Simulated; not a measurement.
# F12Cd2Pt2, PBE: a self-consistent calculation at fixed positions

Program: an electronic-structure code (development build), plane waves with its own PAW datasets. The cell is a slab in vacuum. It was generated, and needn't be a real material.

## Input

Lengths are in Å, energies in eV and positions fractional. Keys for the starting density, mixing and convergence are left out.

```yaml
crystal:
  lattice:
    - [5.198635, 0.0, 0.0]
    - [2.358307, 4.504882, 0.0]
    - [0.0, 0.0, 19.901421]
  atoms:
    - { symbol: F, position: [0.626833, 0.425691, 0.217634] }
    - { symbol: F, position: [0.909208, 0.810595, 0.463354] }
    - { symbol: F, position: [0.999275, 0.73075, 0.219749] }
    - { symbol: F, position: [0.278146, 0.11481, 0.464975] }
    - { symbol: F, position: [0.33994, 0.094358, 0.222002] }
    - { symbol: F, position: [0.622106, 0.482905, 0.462536] }
    - { symbol: F, position: [0.712769, 0.033057, 0.078365] }
    - { symbol: F, position: [0.986855, 0.431477, 0.322568] }
    - { symbol: F, position: [0.333032, 0.752926, 0.078662] }
    - { symbol: F, position: [0.618516, 0.148529, 0.321945] }
    - { symbol: F, position: [0.99582, 0.374714, 0.076887] }
    - { symbol: F, position: [0.293113, 0.757962, 0.324381] }
    - { symbol: Cd, position: [0.66313, 0.741537, 0.147458] }
    - { symbol: Cd, position: [0.940332, 0.127361, 0.391394] }
    - { symbol: Pt, position: [0.036468, 0.035203, 0.026348] }
    - { symbol: Pt, position: [0.318744, 0.421772, 0.271562] }
kpoints:
  mp_grid: { grid: [4, 4, 1], shift: [0.0, 0.5, 0.0] }
magnetization:
  spin_polarized: false
scf:
  occupations: { method: fermi_dirac }
  lower_state_search: "off"
hamiltonian:
  pseudopotentials: { kind: paw }
  xc: pbe
basis:
  ecutwfc: 420
```

## Result

- Free energy: -51238.7819 eV per cell, -3202.4239 eV per atom (its zero depends on the PAW datasets)
- Energy extrapolated to zero smearing: -51238.4572 eV per cell
- Valence electrons: 160
- k-points at the start of the run: 8
- Spin: not polarised

Electrons near each atom are the smooth valence density's integral over a sphere (radii in Å: F 0.96, Cd 1.40, Pt 1.40). The spheres may overlap, only waves up to 11 Å⁻¹ are summed, and the values aren't ionic charges.

| Atom | Electrons |
|---|---|
| F 1 | 6.72 |
| F 2 | 6.44 |
| F 3 | 6.70 |
| F 4 | 6.43 |
| F 5 | 6.73 |
| F 6 | 6.42 |
| F 7 | 6.71 |
| F 8 | 6.69 |
| F 9 | 6.75 |
| F 10 | 6.79 |
| F 11 | 6.70 |
| F 12 | 6.68 |
| Cd 13 | 18.61 |
| Cd 14 | 18.59 |
| Pt 15 | 17.10 |
| Pt 16 | 17.72 |

Long-wave Fourier components of the smooth valence density, as its integral over the cell times exp(-iG·r), in electrons:

| h k l | d, Å | Re | Im |
|---|---|---|---|
| 0 0 1 | 19.901 | 4.16 | -103 |
| 0 0 2 | 9.951 | -3.28 | -0.14 |
| 0 0 3 | 6.634 | 6.76 | -27.3 |
| 0 0 4 | 4.975 | 7.68 | -8.73 |
| 1 0 0 | 4.606 | 14.5 | 4.49 |
| 0 1 0 | 4.505 | 11.8 | -4.86 |
| 1 0 1 | 4.487 | -0.13 | 3.62 |
| 1 0 -1 | 4.487 | -1.93 | 0.68 |
| 1 1 0 | 4.397 | 13.2 | -8.41 |
| 0 1 1 | 4.394 | 4.81 | 21.2 |
| 0 1 -1 | 4.394 | 8.91 | 11.6 |
| 1 1 1 | 4.294 | -3.06 | -8.40 |
| 1 1 -1 | 4.294 | -8.29 | -7.36 |
| 1 0 2 | 4.180 | 35.5 | 24.9 |

This state isn't known to be the ground state.
